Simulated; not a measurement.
# Ga4Sb4, a composed functional: a self-consistent calculation at fixed positions

Program: an electronic-structure code (development build), plane waves with its own PAW datasets. The cell is strained, with displaced atoms. It was generated, and needn't be a real material.

## Input

Lengths are in Å, energies in eV and positions fractional. Keys for the starting density, mixing and convergence are left out.

```yaml
crystal:
  lattice:
    - [-6.009299, -0.002024, -0.012324]
    - [0.012324, 0.008591, 6.007408]
    - [-2.996463, 6.019711, 3.006133]
  atoms:
    - { symbol: Ga, position: [0.012617, 0.017439, 0.004852] }
    - { symbol: Ga, position: [0.509444, 0.485346, 0.984026] }
    - { symbol: Ga, position: [0.247545, 0.752802, 0.510032] }
    - { symbol: Ga, position: [0.754327, 0.245152, 0.508181] }
    - { symbol: Sb, position: [0.591444, 0.135564, 0.272465] }
    - { symbol: Sb, position: [0.11019, 0.630739, 0.239525] }
    - { symbol: Sb, position: [0.855407, 0.902859, 0.729497] }
    - { symbol: Sb, position: [0.370887, 0.363681, 0.763699] }
kpoints:
  mp_grid: { grid: [4, 4, 3], shift: [0.5, 0.0, 0.5] }
magnetization:
  spin_polarized: false
scf:
  occupations: { method: fermi_dirac }
  lower_state_search: "off"
hamiltonian:
  pseudopotentials: { kind: paw }
  xc:
    exchange: { pbe: { weight: 1.0, kappa: 0.749, mu: 0.1601 } }
    correlation: pbe
basis:
  ecutwfc: 420
```

## Result

- Free energy: -40744.0729 eV per cell, -5093.0091 eV per atom (its zero depends on the PAW datasets)
- Energy extrapolated to zero smearing: -40744.0672 eV per cell
- Valence electrons: 112
- k-points at the start of the run: 24
- Spin: not polarised

Electrons near each atom are the smooth valence density's integral over a sphere (radii in Å: Ga 1.40, Sb 1.40). The spheres may overlap, only waves up to 11 Å⁻¹ are summed, and the values aren't ionic charges.

| Atom | Electrons |
|---|---|
| Ga 1 | 12.15 |
| Ga 2 | 12.22 |
| Ga 3 | 12.11 |
| Ga 4 | 12.41 |
| Sb 5 | 13.29 |
| Sb 6 | 13.24 |
| Sb 7 | 13.30 |
| Sb 8 | 13.39 |

Long-wave Fourier components of the smooth valence density, as its integral over the cell times exp(-iG·r), in electrons:

| h k l | d, Å | Re | Im |
|---|---|---|---|
| 0 0 1 | 6.016 | -1.53 | 2.10 |
| 0 1 1 | 5.381 | -2.17 | -1.17 |
| 1 0 0 | 5.378 | -1.30 | -0.60 |
| 1 0 1 | 5.375 | -2.00 | -5.33 |
| 0 1 0 | 5.369 | 2.28 | -4.76 |
| 1 -1 0 | 4.257 | -0.09 | -2.72 |
| 1 1 1 | 4.240 | -0.36 | 0.73 |
| 1 -1 -1 | 3.479 | 45.5 | -39.7 |
| 1 -1 1 | 3.471 | 33.0 | 36.7 |
| 1 1 2 | 3.468 | 40.1 | -41.6 |
| 1 1 0 | 3.463 | 36.4 | 38.1 |
| 0 1 2 | 3.340 | 5.53 | -3.14 |
| 1 0 -1 | 3.337 | 1.39 | -1.60 |
| 1 0 2 | 3.335 | 2.30 | -7.96 |

This state isn't known to be the ground state.
